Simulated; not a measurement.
# O12W2Ba4Cu2, PBE +U: a self-consistent calculation at fixed positions

Program: an electronic-structure code (development build), plane waves with its own PAW datasets. The cell is a known structure type with other elements put in, at an estimated volume. It was generated, and needn't be a real material.

## Input

Lengths are in Å, energies in eV and positions fractional. Keys for the starting density, mixing and convergence are left out.

```yaml
crystal:
  lattice:
    - [0.0, 4.01285656, 4.01285656]
    - [4.01285656, 0.0, 4.01285656]
    - [8.02571312, 8.02571312, 0.0]
  atoms:
    - { symbol: O, position: [0.77, 0.23, 0.115] }
    - { symbol: O, position: [0.77, 0.23, 0.615] }
    - { symbol: O, position: [0.23, 0.77, 0.115] }
    - { symbol: O, position: [0.23, 0.77, 0.615] }
    - { symbol: O, position: [0.23, 0.77, 0.385] }
    - { symbol: O, position: [0.23, 0.77, 0.885] }
    - { symbol: O, position: [0.77, 0.23, 0.385] }
    - { symbol: O, position: [0.77, 0.23, 0.885] }
    - { symbol: O, position: [0.23, 0.23, 0.385] }
    - { symbol: O, position: [0.23, 0.23, 0.885] }
    - { symbol: O, position: [0.77, 0.77, 0.115] }
    - { symbol: O, position: [0.77, 0.77, 0.615] }
    - { symbol: W, position: [0.0, 0.0, 0.0] }
    - { symbol: W, position: [0.0, 0.0, 0.5] }
    - { symbol: Ba, position: [0.25, 0.25, 0.125] }
    - { symbol: Ba, position: [0.25, 0.25, 0.625] }
    - { symbol: Ba, position: [0.75, 0.75, 0.375] }
    - { symbol: Ba, position: [0.75, 0.75, 0.875] }
    - { symbol: Cu, position: [0.5, 0.5, 0.25] }
    - { symbol: Cu, position: [0.5, 0.5, 0.75] }
kpoints:
  mp_grid: { grid: [4, 4, 2], shift: [0.0, 0.0, 0.5] }
magnetization:
  spin_polarized: true
scf:
  occupations: { method: methfessel_paxton, width: 0.0155 }
hamiltonian:
  pseudopotentials: { kind: paw }
  xc: pbe
  hubbard:
    projectors: all-electron-ortho-atomic
    sites: [{ species: Cu, l: d, u_eff: 2.9 }]
basis:
  ecutwfc: 420
```

## Result

- Free energy: -64639.1580 eV per cell, -3231.9579 eV per atom (its zero depends on the PAW datasets)
- Energy extrapolated to zero smearing: -64639.1580 eV per cell
- Valence electrons: 178
- k-points at the start of the run: 16 (the crystal's symmetry wasn't imposed)
- Spin: collinear
- Total spin moment of the cell: about 2.0 μB

Electrons near each atom are the smooth valence density's integral over a sphere (radii in Å: O 0.95, W 1.40, Ba 1.40, Cu 1.40). The spheres may overlap, only waves up to 11 Å⁻¹ are summed, and the values aren't ionic charges. The spin moments are the program's own, from other spheres that don't overlap.

| Atom | Electrons | Spin moment, μB |
|---|---|---|
| O 1 | 5.80 | 0.05 |
| O 2 | 5.79 | 0.08 |
| O 3 | 5.80 | 0.05 |
| O 4 | 5.79 | 0.08 |
| O 5 | 5.80 | 0.05 |
| O 6 | 5.79 | 0.08 |
| O 7 | 5.80 | 0.05 |
| O 8 | 5.79 | 0.08 |
| O 9 | 5.79 | 0.09 |
| O 10 | 5.80 | 0.04 |
| O 11 | 5.79 | 0.09 |
| O 12 | 5.80 | 0.04 |
| W 13 | 14.41 | 0.01 |
| W 14 | 14.41 | 0.01 |
| Ba 15 | 7.39 | 0.00 |
| Ba 16 | 7.39 | 0.00 |
| Ba 17 | 7.39 | 0.00 |
| Ba 18 | 7.39 | 0.00 |
| Cu 19 | 18.40 | 0.59 |
| Cu 20 | 18.39 | 0.60 |

Long-wave Fourier components of the smooth valence density, as its integral over the cell times exp(-iG·r), in electrons:

| h k l | d, Å | Re | Im |
|---|---|---|---|
| 1 1 1 | 4.840 | 0.00 | -0.05 |
| 0 0 2 | 4.634 | -4.91 | 0.00 |
| 0 1 0 | 4.634 | -4.91 | 0.00 |
| 1 0 0 | 4.634 | -4.91 | 0.00 |
| 1 1 2 | 4.634 | -4.91 | 0.00 |
| 0 1 2 | 4.013 | 50.8 | 0.00 |
| 1 0 2 | 4.013 | 50.8 | 0.00 |
| 1 1 0 | 4.013 | 50.8 | 0.00 |
| 0 1 -1 | 3.682 | 0.00 | -0.03 |
| 1 0 -1 | 3.682 | 0.00 | -0.03 |
| 1 1 3 | 3.682 | 0.00 | -0.05 |
| 0 1 3 | 3.089 | 0.00 | 0.03 |
| 1 0 3 | 3.089 | 0.00 | 0.03 |
| 1 1 -1 | 3.089 | 0.00 | 0.08 |

This state isn't known to be the ground state.
